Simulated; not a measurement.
# RhLa2In8, r2SCAN: a self-consistent calculation at fixed positions

Program: an electronic-structure code (development build), plane waves with its own PAW datasets. The cell is strained, with displaced atoms. It was generated, and needn't be a real material.

## Input

Lengths are in Å, energies in eV and positions fractional. Keys for the starting density, mixing and convergence are left out.

```yaml
crystal:
  lattice:
    - [4.705983, -0.01851, -0.037918]
    - [-0.01851, 4.681198, -0.020771]
    - [-0.099629, -0.054577, 12.451502]
  atoms:
    - { symbol: Rh, position: [0.002542, 0.003895, 0.00037] }
    - { symbol: La, position: [0.015303, 0.015722, 0.307304] }
    - { symbol: La, position: [0.997251, 0.010367, 0.692195] }
    - { symbol: In, position: [0.514381, 0.999321, 0.493814] }
    - { symbol: In, position: [0.008188, 0.503742, 0.500422] }
    - { symbol: In, position: [0.494459, 0.001477, 0.118747] }
    - { symbol: In, position: [0.01811, 0.491725, 0.116134] }
    - { symbol: In, position: [0.502947, 0.989994, 0.885677] }
    - { symbol: In, position: [0.999522, 0.498688, 0.87831] }
    - { symbol: In, position: [0.50446, 0.518116, 0.309297] }
    - { symbol: In, position: [0.480557, 0.50092, 0.695163] }
kpoints:
  mp_grid: { grid: [4, 4, 2], shift: [0.0, 0.5, 0.0] }
magnetization:
  spin_polarized: false
scf:
  occupations: { method: fermi_dirac }
  lower_state_search: "off"
hamiltonian:
  pseudopotentials: { kind: paw }
  xc: r2scan
basis:
  ecutwfc: 500
```

## Result

- Free energy: -63845.5741 eV per cell, -5804.1431 eV per atom (its zero depends on the PAW datasets)
- Energy extrapolated to zero smearing: -63845.5155 eV per cell
- Valence electrons: 143
- k-points at the start of the run: 16
- Spin: not polarised

Electrons near each atom are the smooth valence density's integral over a sphere (radii in Å: Rh 1.40, La 1.40, In 1.40). The spheres may overlap, only waves up to 11 Å⁻¹ are summed, and the values aren't ionic charges.

| Atom | Electrons |
|---|---|
| Rh 1 | 16.33 |
| La 2 | 8.27 |
| La 3 | 8.26 |
| In 4 | 11.46 |
| In 5 | 11.46 |
| In 6 | 11.50 |
| In 7 | 11.50 |
| In 8 | 11.50 |
| In 9 | 11.50 |
| In 10 | 11.47 |
| In 11 | 11.47 |

Long-wave Fourier components of the smooth valence density, as its integral over the cell times exp(-iG·r), in electrons:

| h k l | d, Å | Re | Im |
|---|---|---|---|
| 0 0 1 | 12.450 | 12.4 | -0.32 |
| 0 0 2 | 6.225 | 12.2 | 1.17 |
| 1 0 0 | 4.705 | 7.78 | -2.61 |
| 0 1 0 | 4.681 | 7.71 | -0.07 |
| 1 0 -1 | 4.425 | 16.1 | -1.88 |
| 0 1 -1 | 4.394 | 16.1 | 0.37 |
| 1 0 1 | 4.378 | 15.3 | -0.18 |
| 0 1 1 | 4.369 | 16.2 | -1.76 |
| 0 0 3 | 4.150 | -0.93 | -1.93 |
| 1 0 -2 | 3.783 | 19.5 | 2.13 |
| 0 1 -2 | 3.757 | 20.0 | -0.34 |
| 0 1 2 | 3.725 | 16.9 | 0.02 |
| 1 0 2 | 3.725 | 15.4 | -0.08 |
| 1 -1 0 | 3.332 | -12.0 | 4.97 |

This state isn't known to be the ground state.
